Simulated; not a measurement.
# Rb3Yb, a composed functional: a self-consistent calculation at fixed positions

Program: an electronic-structure code (development build), plane waves with its own PAW datasets. The cell is a known structure type with other elements put in, at an estimated volume. It was generated, and needn't be a real material.

## Input

Lengths are in Å, energies in eV and positions fractional. Keys for the starting density, mixing and convergence are left out.

```yaml
crystal:
  lattice:
    - [5.2706876, 0.0, 0.0]
    - [0.0, 5.2706876, 0.0]
    - [0.0, 0.0, 5.2706876]
  atoms:
    - { symbol: Rb, position: [0.0, 0.5, 0.5] }
    - { symbol: Rb, position: [0.5, 0.0, 0.5] }
    - { symbol: Rb, position: [0.5, 0.5, 0.0] }
    - { symbol: Yb, position: [0.0, 0.0, 0.0] }
kpoints:
  mp_grid: { grid: [4, 4, 4], shift: [0.5, 0.5, 0.5] }
magnetization:
  spin_polarized: false
scf:
  occupations: { method: fermi_dirac, width: 0.0427 }
  lower_state_search: "off"
hamiltonian:
  pseudopotentials: { kind: paw }
  xc: { exchange: r2scan, correlation: pbe }
basis:
  ecutwfc: 500
```

## Result

- Free energy: -23631.9785 eV per cell, -5907.9946 eV per atom (its zero depends on the PAW datasets)
- Energy extrapolated to zero smearing: -23631.9637 eV per cell
- Valence electrons: 51
- k-points at the start of the run: 4
- Spin: not polarised

Electrons near each atom are the smooth valence density's integral over a sphere (radii in Å: Rb 1.40, Yb 1.40). The spheres may overlap, only waves up to 11 Å⁻¹ are summed, and the values aren't ionic charges.

| Atom | Electrons |
|---|---|
| Rb 1 | 7.55 |
| Rb 2 | 7.55 |
| Rb 3 | 7.55 |
| Yb 4 | 22.05 |

Long-wave Fourier components of the smooth valence density, as its integral over the cell times exp(-iG·r), in electrons:

| h k l | d, Å | Re | Im |
|---|---|---|---|
| 0 0 1 | 5.271 | 14.2 | 0.00 |
| 0 1 0 | 5.271 | 14.2 | 0.00 |
| 1 0 0 | 5.271 | 14.2 | 0.00 |
| 0 1 1 | 3.727 | 13.1 | 0.00 |
| 0 1 -1 | 3.727 | 13.1 | 0.00 |
| 1 0 1 | 3.727 | 13.1 | 0.00 |
| 1 0 -1 | 3.727 | 13.1 | 0.00 |
| 1 1 0 | 3.727 | 13.1 | 0.00 |
| 1 -1 0 | 3.727 | 13.1 | 0.00 |
| 1 1 1 | 3.043 | 29.0 | 0.00 |
| 1 1 -1 | 3.043 | 29.0 | 0.00 |
| 1 -1 1 | 3.043 | 29.0 | 0.00 |
| 1 -1 -1 | 3.043 | 29.0 | 0.00 |
| 0 0 2 | 2.635 | 25.8 | 0.00 |

This state isn't known to be the ground state.
